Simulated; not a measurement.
# N2, PBEsol: a self-consistent calculation at fixed positions

Program: an electronic-structure code (development build), plane waves with its own PAW datasets. The system is an isolated atom, molecule or cluster in a periodic box.

## Input

Lengths are in Å, energies in eV and positions fractional. Keys for the starting density, mixing and convergence are left out.

```yaml
crystal:
  lattice:
    - [9.459949, 0.0, 0.0]
    - [0.0, 9.459949, 0.0]
    - [0.0, 0.0, 9.459949]
  atoms:
    - { symbol: "N", position: [0.5, 0.5, 0.428089257], spin: 4.0 }
    - { symbol: "N", position: [0.5, 0.5, 0.571910743] }
kpoints:
  mp_grid: { grid: [1, 1, 1], shift: [0.0, 0.0, 0.0] }
magnetization:
  spin_polarized: true
scf:
  occupations: { method: fermi_dirac }
hamiltonian:
  pseudopotentials: { kind: paw }
  xc: pbesol
basis:
  ecutwfc: 420
```

## Result

- Free energy: -754.2023 eV per cell, -377.1012 eV per atom (its zero depends on the PAW datasets)
- Energy extrapolated to zero smearing: -754.2023 eV per cell
- Valence electrons: 10
- k-points at the start of the run: 1
- Spin: collinear, with every site's spin moment under 0.01 μB

Electrons near each atom are the smooth valence density's integral over a sphere (radii in Å: N 1.02). The spheres may overlap, only waves up to 11 Å⁻¹ are summed, and the values aren't ionic charges.

| Atom | Electrons |
|---|---|
| N 1 | 4.69 |
| N 2 | 4.69 |

Long-wave Fourier components of the smooth valence density, as its integral over the cell times exp(-iG·r), in electrons:

| h k l | d, Å | Re | Im |
|---|---|---|---|
| 0 0 1 | 9.460 | -8.53 | 0.00 |
| 0 1 0 | 9.460 | -9.52 | 0.00 |
| 1 0 0 | 9.460 | -9.52 | 0.00 |
| 0 1 1 | 6.689 | 8.13 | 0.00 |
| 0 1 -1 | 6.689 | 8.13 | 0.00 |
| 1 0 1 | 6.689 | 8.13 | 0.00 |
| 1 0 -1 | 6.689 | 8.13 | 0.00 |
| 1 1 0 | 6.689 | 9.07 | 0.00 |
| 1 -1 0 | 6.689 | 9.07 | 0.00 |
| 1 1 1 | 5.462 | -7.75 | 0.00 |
| 1 1 -1 | 5.462 | -7.75 | 0.00 |
| 1 -1 1 | 5.462 | -7.75 | 0.00 |
| 1 -1 -1 | 5.462 | -7.75 | 0.00 |
| 0 0 2 | 4.730 | 5.03 | 0.00 |

This state isn't known to be the ground state.
